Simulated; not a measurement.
# SmNi5, PBE +U: a self-consistent calculation at fixed positions

Program: an electronic-structure code (development build), plane waves with its own PAW datasets. The cell matches entry 1538971 of the Crystallography Open Database, at 1.037 times its volume per atom.

## Input

Lengths are in Å, energies in eV and positions fractional. Keys for the starting density, mixing and convergence are left out.

```yaml
crystal:
  lattice:
    - [4.98542811, 0.0, 0.0]
    - [-2.49271405, 4.31750624, 0.0]
    - [0.0, 0.0, 4.0280154]
  atoms:
    - { symbol: Sm, position: [0.0, 0.0, 0.0] }
    - { symbol: Ni, position: [0.3333, 0.6667, 0.0] }
    - { symbol: Ni, position: [0.6666, 0.3333, 0.0] }
    - { symbol: Ni, position: [0.5, 0.0, 0.5] }
    - { symbol: Ni, position: [0.5, 0.5, 0.5] }
    - { symbol: Ni, position: [0.0, 0.5, 0.5] }
kpoints:
  mp_grid: { grid: [4, 4, 5], shift: [0.0, 0.0, 0.0] }
magnetization:
  spin_polarized: true
scf:
  occupations: { method: fermi_dirac, width: 0.0284 }
hamiltonian:
  pseudopotentials: { kind: paw }
  xc: pbe
  hubbard:
    projectors: all-electron-ortho-atomic
    sites:
      - { species: Ni, l: d, u_eff: 4.43 }
      - { species: Sm, l: f, u_eff: 5.39 }
basis:
  ecutwfc: 420
```

## Result

- Free energy: -37433.5578 eV per cell, -6238.9263 eV per atom (its zero depends on the PAW datasets)
- Energy extrapolated to zero smearing: -37433.5508 eV per cell
- Valence electrons: 106
- k-points at the start of the run: 42 (the crystal's symmetry wasn't imposed)
- Spin: collinear
- Total spin moment of the cell: about -2.8 μB

Electrons near each atom are the smooth valence density's integral over a sphere (radii in Å: Sm 1.40, Ni 1.38). The spheres may overlap, only waves up to 11 Å⁻¹ are summed, and the values aren't ionic charges. The spin moments are the program's own, from other spheres that don't overlap.

| Atom | Electrons | Spin moment, μB |
|---|---|---|
| Sm 1 | 13.68 | -5.43 |
| Ni 2 | 17.71 | 0.94 |
| Ni 3 | 17.89 | 0.10 |
| Ni 4 | 17.86 | 0.67 |
| Ni 5 | 17.86 | 0.67 |
| Ni 6 | 17.86 | 0.68 |

Long-wave Fourier components of the smooth valence density, as its integral over the cell times exp(-iG·r), in electrons:

| h k l | d, Å | Re | Im |
|---|---|---|---|
| 1 0 0 | 4.317 | -19.8 | 0.07 |
| 1 -1 0 | 4.317 | -19.8 | -0.11 |
| 0 1 0 | 4.317 | -19.8 | -0.10 |
| 0 0 1 | 4.028 | -4.35 | 0.00 |
| 1 0 1 | 2.945 | 8.52 | 0.08 |
| 1 0 -1 | 2.945 | 8.53 | 0.10 |
| 1 -1 1 | 2.945 | 8.51 | -0.13 |
| 1 -1 -1 | 2.945 | 8.54 | -0.14 |
| 0 1 1 | 2.945 | 8.52 | -0.13 |
| 0 1 -1 | 2.945 | 8.54 | -0.14 |
| 2 -1 0 | 2.493 | 19.4 | 0.02 |
| 1 1 0 | 2.493 | 19.4 | 0.01 |
| 1 -2 0 | 2.493 | 19.2 | 0.01 |
| 2 0 0 | 2.159 | 28.0 | 0.06 |

A later search on this cell and these settings reached a lower state, so the state above isn't the ground state. An open f shell has many self-consistent states, and a run often ends in a higher one.
